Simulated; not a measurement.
# F12K2Nb2, PBE: a self-consistent calculation at fixed positions

Program: an electronic-structure code (development build), plane waves with its own PAW datasets. The cell is disordered. It was generated, and needn't be a real material.

## Input

Lengths are in Å, energies in eV and positions fractional. Keys for the starting density, mixing and convergence are left out.

```yaml
crystal:
  lattice:
    - [7.21204, 1.618806, -1.460156]
    - [-0.197705, 5.995873, -0.363734]
    - [0.055856, -0.162059, 6.854547]
  atoms:
    - { symbol: F, position: [0.526875, 0.782966, 0.986582] }
    - { symbol: F, position: [0.411593, 0.550073, 0.822039] }
    - { symbol: F, position: [0.019111, 0.927842, 0.831943] }
    - { symbol: F, position: [0.294034, 0.681542, 0.263747] }
    - { symbol: F, position: [0.670737, 0.215562, 0.8002] }
    - { symbol: F, position: [0.628428, 0.46172, 0.026018] }
    - { symbol: F, position: [0.863289, 0.135797, 0.638856] }
    - { symbol: F, position: [0.868048, 0.802786, 0.590561] }
    - { symbol: F, position: [0.488849, 0.867768, 0.259772] }
    - { symbol: F, position: [0.284449, 0.4245, 0.574051] }
    - { symbol: F, position: [0.982637, 0.383937, 0.479292] }
    - { symbol: F, position: [0.605751, 0.048542, 0.535507] }
    - { symbol: K, position: [0.833277, 0.01898, 0.199612] }
    - { symbol: K, position: [0.071047, 0.437394, 0.932976] }
    - { symbol: Nb, position: [0.619588, 0.516074, 0.508018] }
    - { symbol: Nb, position: [0.271066, 0.974352, 0.587453] }
kpoints:
  mp_grid: { grid: [3, 3, 3], shift: [0.5, 0.5, 0.0] }
magnetization:
  spin_polarized: false
scf:
  occupations: { method: fermi_dirac }
  lower_state_search: "off"
hamiltonian:
  pseudopotentials: { kind: paw }
  xc: pbe
basis:
  ecutwfc: 420
```

## Result

- Free energy: -21855.6744 eV per cell, -1365.9796 eV per atom (its zero depends on the PAW datasets)
- Energy extrapolated to zero smearing: -21855.3586 eV per cell
- Valence electrons: 128
- k-points at the start of the run: 14
- Spin: not polarised

Electrons near each atom are the smooth valence density's integral over a sphere (radii in Å: F 0.96, K 1.40, Nb 1.40). The spheres may overlap, only waves up to 11 Å⁻¹ are summed, and the values aren't ionic charges.

| Atom | Electrons |
|---|---|
| F 1 | 6.47 |
| F 2 | 6.48 |
| F 3 | 6.55 |
| F 4 | 6.55 |
| F 5 | 6.48 |
| F 6 | 6.49 |
| F 7 | 6.53 |
| F 8 | 6.52 |
| F 9 | 6.50 |
| F 10 | 6.52 |
| F 11 | 6.55 |
| F 12 | 6.51 |
| K 13 | 7.78 |
| K 14 | 7.77 |
| Nb 15 | 10.40 |
| Nb 16 | 10.47 |

Long-wave Fourier components of the smooth valence density, as its integral over the cell times exp(-iG·r), in electrons:

| h k l | d, Å | Re | Im |
|---|---|---|---|
| 1 0 0 | 7.271 | -11.8 | 9.00 |
| 0 0 1 | 6.722 | -19.2 | 18.7 |
| 0 1 0 | 5.888 | 0.12 | 5.27 |
| 1 0 -1 | 5.445 | -1.73 | -6.71 |
| 1 1 0 | 5.049 | 20.2 | -3.97 |
| 1 0 1 | 4.548 | -3.21 | 8.03 |
| 0 1 -1 | 4.541 | -19.1 | 6.55 |
| 1 1 -1 | 4.403 | 15.4 | -8.19 |
| 0 1 1 | 4.325 | 5.55 | 5.71 |
| 1 -1 0 | 4.215 | -2.93 | 20.3 |
| 1 1 1 | 3.749 | -1.75 | 6.90 |
| 1 -1 -1 | 3.687 | -7.83 | -3.97 |
| 2 0 0 | 3.636 | 5.59 | -0.33 |
| 2 0 -1 | 3.468 | 11.8 | -12.1 |

This state isn't known to be the ground state.
